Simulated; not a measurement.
# Fe2O4, PBE +U: a self-consistent calculation at fixed positions

Program: an electronic-structure code (development build), plane waves with its own PAW datasets. The cell is a known structure type with other elements put in, at an estimated volume. It was generated, and needn't be a real material.

## Input

Lengths are in Å, energies in eV and positions fractional. Keys for the starting density, mixing and convergence are left out.

```yaml
crystal:
  lattice:
    - [4.47054175, 0.0, 0.0]
    - [0.0, 4.47054175, 0.0]
    - [0.0, 0.0, 2.93871812]
  atoms:
    - { symbol: Fe, position: [0.0, 0.0, 0.0], spin: 4.0 }
    - { symbol: Fe, position: [0.5, 0.5, 0.5], spin: 4.0 }
    - { symbol: O, position: [0.304, 0.304, 0.0] }
    - { symbol: O, position: [0.696, 0.696, 0.0] }
    - { symbol: O, position: [0.804, 0.196, 0.5] }
    - { symbol: O, position: [0.196, 0.804, 0.5] }
kpoints:
  mp_grid: { grid: [4, 4, 6], shift: [0.5, 0.5, 0.0] }
magnetization:
  spin_polarized: true
scf:
  occupations: { method: gaussian, width: 0.0264 }
hamiltonian:
  pseudopotentials: { kind: paw }
  xc: pbe
  hubbard:
    projectors: all-electron-ortho-atomic
    sites: [{ species: Fe, l: d, u_eff: 4.37 }]
basis:
  ecutwfc: 420
```

## Result

- Free energy: -11222.0707 eV per cell, -1870.3451 eV per atom (its zero depends on the PAW datasets)
- Energy extrapolated to zero smearing: -11222.0707 eV per cell
- Valence electrons: 56
- k-points at the start of the run: 12
- Spin: collinear
- Total spin moment of the cell: about 8.1 μB

Electrons near each atom are the smooth valence density's integral over a sphere (radii in Å: Fe 1.40, O 0.95). The spheres may overlap, only waves up to 11 Å⁻¹ are summed, and the values aren't ionic charges. The spin moments are the program's own, from other spheres that don't overlap.

| Atom | Electrons | Spin moment, μB |
|---|---|---|
| Fe 1 | 16.46 | 3.49 |
| Fe 2 | 16.46 | 3.49 |
| O 3 | 5.69 | 0.08 |
| O 4 | 5.69 | 0.08 |
| O 5 | 5.69 | 0.08 |
| O 6 | 5.69 | 0.08 |

Long-wave Fourier components of the smooth valence density, as its integral over the cell times exp(-iG·r), in electrons:

| h k l | d, Å | Re | Im |
|---|---|---|---|
| 1 1 0 | 3.161 | 24.7 | 0.00 |
| 1 -1 0 | 3.161 | 24.7 | 0.00 |
| 0 1 1 | 2.456 | 14.5 | 0.00 |
| 0 1 -1 | 2.456 | 14.5 | 0.00 |
| 1 0 1 | 2.456 | 14.5 | 0.00 |
| 1 0 -1 | 2.456 | 14.5 | 0.00 |
| 0 2 0 | 2.235 | 7.63 | 0.00 |
| 2 0 0 | 2.235 | 7.63 | 0.00 |
| 1 1 1 | 2.152 | -11.8 | 0.00 |
| 1 1 -1 | 2.152 | -11.8 | 0.00 |
| 1 -1 1 | 2.152 | 11.8 | 0.00 |
| 1 -1 -1 | 2.152 | 11.8 | 0.00 |
| 1 2 0 | 1.999 | 7.15 | 0.00 |
| 1 -2 0 | 1.999 | -7.15 | 0.00 |

This state isn't known to be the ground state.
